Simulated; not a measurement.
# SiLiGa, r2SCAN: a self-consistent calculation at fixed positions

Program: an electronic-structure code (development build), plane waves with its own PAW datasets. The cell is disordered. It was generated, and needn't be a real material.

## Input

Lengths are in Å, energies in eV and positions fractional. Keys for the starting density, mixing and convergence are left out.

```yaml
crystal:
  lattice:
    - [4.2316, 1.251367, -0.507299]
    - [-0.646646, 3.973437, -0.351351]
    - [0.323103, 0.398115, 3.344153]
  atoms:
    - { symbol: Si, position: [0.933752, 0.410049, 0.504413] }
    - { symbol: Li, position: [0.818179, 0.928917, 0.006197] }
    - { symbol: Ga, position: [0.382133, 0.497427, 0.995459] }
kpoints:
  mp_grid: { grid: [4, 5, 5], shift: [0.5, 0.5, 0.0] }
magnetization:
  spin_polarized: false
scf:
  occupations: { method: fermi_dirac }
  lower_state_search: "off"
hamiltonian:
  pseudopotentials: { kind: paw }
  xc: r2scan
basis:
  ecutwfc: 500
```

## Result

- Free energy: -4633.6589 eV per cell, -1544.5530 eV per atom (its zero depends on the PAW datasets)
- Energy extrapolated to zero smearing: -4633.6413 eV per cell
- Valence electrons: 20
- k-points at the start of the run: 50
- Spin: not polarised

Electrons near each atom are the smooth valence density's integral over a sphere (radii in Å: Si 1.40, Li 1.40, Ga 1.40). The spheres may overlap, only waves up to 11 Å⁻¹ are summed, and the values aren't ionic charges.

| Atom | Electrons |
|---|---|
| Si 1 | 3.03 |
| Li 2 | 2.76 |
| Ga 3 | 11.80 |

Long-wave Fourier components of the smooth valence density, as the integral over the cell of the density times exp(-iG·r), in electrons:

| h k l | d, Å | Re | Im |
|---|---|---|---|
| 1 0 0 | 4.401 | -4.90 | -4.27 |
| 0 1 0 | 4.004 | -10.0 | -0.25 |
| 0 0 1 | 3.383 | 10.1 | 0.24 |
| 1 1 0 | 3.182 | 6.09 | 7.30 |
| 1 -1 0 | 2.782 | 7.09 | 6.98 |
| 1 0 1 | 2.694 | -5.95 | -4.61 |
| 1 0 -1 | 2.670 | -6.32 | -4.19 |
| 0 1 1 | 2.601 | -6.34 | 0.58 |
| 0 1 -1 | 2.567 | -6.41 | 1.16 |
| 1 1 1 | 2.338 | 5.70 | 7.31 |
| 1 1 -1 | 2.298 | 5.77 | 6.89 |
| 2 0 0 | 2.201 | -0.29 | 8.64 |
| 1 -1 -1 | 2.152 | 6.91 | 5.73 |
| 1 -1 1 | 2.145 | 6.69 | 5.93 |

This state isn't known to be the ground state.
